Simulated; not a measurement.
# LaIn5Co, PBE: a self-consistent calculation at fixed positions

Program: an electronic-structure code (development build), plane waves with its own PAW datasets. The cell is a known structure type with other elements put in, then strained and with its atoms displaced. It was generated, and needn't be a real material.

## Input

Lengths are in Å, energies in eV and positions fractional. Keys for the starting density, mixing and convergence are left out.

```yaml
crystal:
  lattice:
    - [4.653286, 0.01018, -0.0009]
    - [0.01018, 4.64657, 0.002913]
    - [-0.001468, 0.004749, 7.573348]
  atoms:
    - { symbol: La, position: [0.010986, 0.048204, 0.009323] }
    - { symbol: In, position: [0.506188, 0.49613, 0.972818] }
    - { symbol: In, position: [0.508882, 0.035587, 0.308339] }
    - { symbol: In, position: [0.97461, 0.466322, 0.317255] }
    - { symbol: In, position: [0.516925, 0.035397, 0.664857] }
    - { symbol: In, position: [0.09839, 0.555854, 0.731622] }
    - { symbol: Co, position: [0.041177, 0.988704, 0.470807] }
kpoints:
  mp_grid: { grid: [4, 4, 3], shift: [0.5, 0.0, 0.0] }
magnetization:
  spin_polarized: false
scf:
  occupations: { method: methfessel_paxton, width: 0.0138 }
  lower_state_search: "off"
hamiltonian:
  pseudopotentials: { kind: paw }
  xc: pbe
basis:
  ecutwfc: 420
```

## Result

- Free energy: -39365.9371 eV per cell, -5623.7053 eV per atom (its zero depends on the PAW datasets)
- Energy extrapolated to zero smearing: -39365.9371 eV per cell
- Valence electrons: 93
- k-points at the start of the run: 24
- Spin: not polarised

Electrons near each atom are the smooth valence density's integral over a sphere (radii in Å: La 1.40, In 1.40, Co 1.39). The spheres may overlap, only waves up to 11 Å⁻¹ are summed, and the values aren't ionic charges.

| Atom | Electrons |
|---|---|
| La 1 | 8.34 |
| In 2 | 11.59 |
| In 3 | 11.62 |
| In 4 | 11.55 |
| In 5 | 11.54 |
| In 6 | 11.56 |
| Co 7 | 16.63 |

Long-wave Fourier components of the smooth valence density, as its integral over the cell times exp(-iG·r), in electrons:

| h k l | d, Å | Re | Im |
|---|---|---|---|
| 0 0 1 | 7.573 | -11.5 | -1.42 |
| 1 0 0 | 4.653 | 9.39 | -6.51 |
| 0 1 0 | 4.646 | 11.8 | -4.36 |
| 1 0 -1 | 3.965 | -19.0 | 7.46 |
| 1 0 1 | 3.964 | -7.88 | -1.70 |
| 0 1 1 | 3.963 | -25.6 | -6.38 |
| 0 1 -1 | 3.958 | -15.7 | 4.76 |
| 0 0 2 | 3.787 | 1.40 | 10.2 |
| 1 1 0 | 3.295 | -2.39 | 4.37 |
| 1 -1 0 | 3.281 | -7.06 | -3.45 |
| 1 1 1 | 3.022 | -0.79 | 0.80 |
| 1 1 -1 | 3.021 | 18.0 | -2.41 |
| 1 -1 -1 | 3.012 | 12.6 | 5.98 |
| 1 -1 1 | 3.009 | 7.28 | 4.02 |

This state isn't known to be the ground state.
